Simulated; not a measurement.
# SmZn, r2SCAN: a self-consistent calculation at fixed positions

Program: an electronic-structure code (development build), plane waves with its own PAW datasets. The cell is a known structure type with other elements put in, at an estimated volume. It was generated, and needn't be a real material.

## Input

Lengths are in Å, energies in eV and positions fractional. Keys for the starting density, mixing and convergence are left out.

```yaml
crystal:
  lattice:
    - [0.0, 2.967612, 2.967612]
    - [2.967612, 0.0, 2.967612]
    - [2.967612, 2.967612, 0.0]
  atoms:
    - { symbol: Sm, position: [0.0, 0.0, 0.0] }
    - { symbol: Zn, position: [0.25, 0.25, 0.25] }
kpoints:
  mp_grid: { grid: [5, 5, 5], shift: [0.0, 0.0, 0.0] }
magnetization:
  spin_polarized: false
scf:
  occupations: { method: fermi_dirac }
  lower_state_search: standard
hamiltonian:
  pseudopotentials: { kind: paw }
  xc: r2scan
basis:
  ecutwfc: 500
```

## Result

- Free energy: -11576.9563 eV per cell, -5788.4782 eV per atom (its zero depends on the PAW datasets)
- Energy extrapolated to zero smearing: -11576.9029 eV per cell
- Valence electrons: 28
- k-points at the start of the run: 63 (the crystal's symmetry wasn't imposed)
- Spin: not polarised

Electrons near each atom are the smooth valence density's integral over a sphere (radii in Å: Sm 1.40, Zn 1.40). The spheres may overlap, only waves up to 11 Å⁻¹ are summed, and the values aren't ionic charges.

| Atom | Electrons |
|---|---|
| Sm 1 | 13.98 |
| Zn 2 | 11.69 |

Long-wave Fourier components of the smooth valence density, as its integral over the cell times exp(-iG·r), in electrons:

| h k l | d, Å | Re | Im |
|---|---|---|---|
| 0 0 1 | 3.427 | 9.67 | -9.11 |
| 0 1 0 | 3.427 | 9.67 | -9.11 |
| 1 0 0 | 3.427 | 9.67 | -9.11 |
| 1 1 1 | 3.427 | 9.67 | 9.11 |
| 0 1 1 | 2.968 | 0.27 | 0.00 |
| 1 0 1 | 2.968 | 0.27 | 0.00 |
| 1 1 0 | 2.968 | 0.27 | 0.00 |
| 0 1 -1 | 2.098 | 12.2 | 0.00 |
| 1 0 -1 | 2.098 | 12.2 | 0.00 |
| 1 1 2 | 2.098 | 12.2 | 0.00 |
| 1 2 1 | 2.098 | 12.2 | 0.00 |
| 1 -1 0 | 2.098 | 12.2 | 0.00 |
| 2 1 1 | 2.098 | 12.2 | 0.00 |
| 1 1 -1 | 1.790 | 4.10 | -5.71 |

This state isn't known to be the ground state.
